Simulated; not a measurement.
# Te2Sn2La2, PBE: a self-consistent calculation at fixed positions

Program: an electronic-structure code (development build), plane waves with its own PAW datasets. The cell is a known structure type with other elements put in, then strained and with its atoms displaced. It was generated, and needn't be a real material.

## Input

Lengths are in Å, energies in eV and positions fractional. Keys for the starting density, mixing and convergence are left out.

```yaml
crystal:
  lattice:
    - [4.375076, -2.6e-05, -0.000196]
    - [-2.6e-05, 4.375506, -0.000146]
    - [-0.000421, -0.000313, 9.379665]
  atoms:
    - { symbol: Te, position: [0.98705, 0.496404, 0.624548] }
    - { symbol: Te, position: [0.490985, 0.013894, 0.372119] }
    - { symbol: Sn, position: [0.973752, 0.001413, 0.995879] }
    - { symbol: Sn, position: [0.476506, 0.495297, 0.996606] }
    - { symbol: La, position: [0.997141, 0.496277, 0.275798] }
    - { symbol: La, position: [0.492833, 0.005049, 0.727963] }
kpoints:
  mp_grid: { grid: [4, 4, 2], shift: [0.0, 0.0, 0.5] }
magnetization:
  spin_polarized: false
scf:
  occupations: { method: cold, width: 0.0459 }
  lower_state_search: "off"
hamiltonian:
  pseudopotentials: { kind: paw }
  xc: pbe
basis:
  ecutwfc: 420
```

## Result

- Free energy: -38514.7289 eV per cell, -6419.1215 eV per atom (its zero depends on the PAW datasets)
- Energy extrapolated to zero smearing: -38514.7285 eV per cell
- Valence electrons: 82
- k-points at the start of the run: 16
- Spin: not polarised

Electrons near each atom are the smooth valence density's integral over a sphere (radii in Å: Te 1.40, Sn 1.40, La 1.40). The spheres may overlap, only waves up to 11 Å⁻¹ are summed, and the values aren't ionic charges.

| Atom | Electrons |
|---|---|
| Te 1 | 14.20 |
| Te 2 | 14.20 |
| Sn 3 | 12.26 |
| Sn 4 | 12.26 |
| La 5 | 8.22 |
| La 6 | 8.23 |

Long-wave Fourier components of the smooth valence density, as its integral over the cell times exp(-iG·r), in electrons:

| h k l | d, Å | Re | Im |
|---|---|---|---|
| 0 0 1 | 9.380 | 2.17 | 0.44 |
| 0 0 2 | 4.690 | 8.03 | 1.33 |
| 0 1 0 | 4.375 | -0.04 | -2.12 |
| 1 0 0 | 4.375 | -0.04 | 0.31 |
| 0 1 -1 | 3.965 | 0.84 | 5.37 |
| 0 1 1 | 3.965 | -0.14 | -4.28 |
| 1 0 -1 | 3.965 | 0.46 | -4.93 |
| 1 0 1 | 3.965 | -1.13 | 4.89 |
| 0 1 -2 | 3.199 | -1.15 | -17.4 |
| 1 0 -2 | 3.199 | -0.79 | 17.4 |
| 0 1 2 | 3.199 | 0.17 | 17.3 |
| 1 0 2 | 3.199 | 1.71 | -16.9 |
| 0 0 3 | 3.127 | 34.4 | 1.48 |
| 1 -1 0 | 3.094 | -10.9 | 0.20 |

This state isn't known to be the ground state.
